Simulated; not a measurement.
# Be2Sb2, r2SCANh: a self-consistent calculation at fixed positions

Program: an electronic-structure code (development build), plane waves with its own PAW datasets. The cell is a known structure type with other elements put in, at an estimated volume. It was generated, and needn't be a real material.

## Input

Lengths are in Å, energies in eV and positions fractional. Keys for the starting density, mixing and convergence are left out.

```yaml
crystal:
  lattice:
    - [2.026412, 3.509844, 0.0]
    - [-2.026412, 3.509844, 0.0]
    - [0.0, 0.0, 6.572388]
  atoms:
    - { symbol: Be, position: [0.33333, 0.33334, 0.0] }
    - { symbol: Be, position: [0.66666, 0.66667, 0.5] }
    - { symbol: Sb, position: [0.33333, 0.33334, 0.385] }
    - { symbol: Sb, position: [0.66666, 0.66667, 0.885] }
kpoints:
  mp_grid: { grid: [3, 3, 2], shift: [0, 0, 0] }
magnetization:
  spin_polarized: false
scf:
  occupations: { method: gaussian, width: 0.0742 }
hamiltonian:
  pseudopotentials: { kind: paw }
  xc: r2scanh
basis:
  ecutwfc: 500
```

## Result

The hybrid ran on the mesh above. Its free energy and density were then corrected to a 5×5×3 mesh, by adding the change that an r2SCAN run showed between the two meshes.

- Free energy: -13183.4905 eV per cell, -3295.8726 eV per atom (its zero depends on the PAW datasets)
- Valence electrons: 34
- k-points at the start of the run: 6
- Spin: not polarised

Electrons near each atom are the smooth valence density's integral over a sphere (radii in Å: Be 1.31, Sb 1.40). The spheres may overlap, only waves up to 11 Å⁻¹ are summed, and the values aren't ionic charges.

| Atom | Electrons |
|---|---|
| Be 1 | 1.81 |
| Be 2 | 1.81 |
| Sb 3 | 13.15 |
| Sb 4 | 13.15 |

Long-wave Fourier components of the smooth valence density, as its integral over the cell times exp(-iG·r), in electrons:

| h k l | d, Å | Re | Im |
|---|---|---|---|
| 0 1 0 | 3.510 | -10.7 | 0.00 |
| 1 0 0 | 3.510 | -10.7 | 0.00 |
| 1 1 0 | 3.510 | -10.7 | 0.00 |
| 0 0 2 | 3.286 | 3.71 | 18.8 |
| 0 1 1 | 3.096 | -10.4 | 10.8 |
| 0 1 -1 | 3.096 | 10.4 | 10.8 |
| 1 0 1 | 3.096 | -10.4 | 10.8 |
| 1 0 -1 | 3.096 | 10.4 | 10.8 |
| 1 1 1 | 3.096 | 10.4 | -10.8 |
| 1 1 -1 | 3.096 | -10.4 | -10.8 |
| 0 1 2 | 2.399 | -1.09 | -7.13 |
| 0 1 -2 | 2.399 | -1.09 | 7.13 |
| 1 0 2 | 2.399 | -1.09 | -7.13 |
| 1 0 -2 | 2.399 | -1.09 | 7.13 |

This state isn't known to be the ground state.
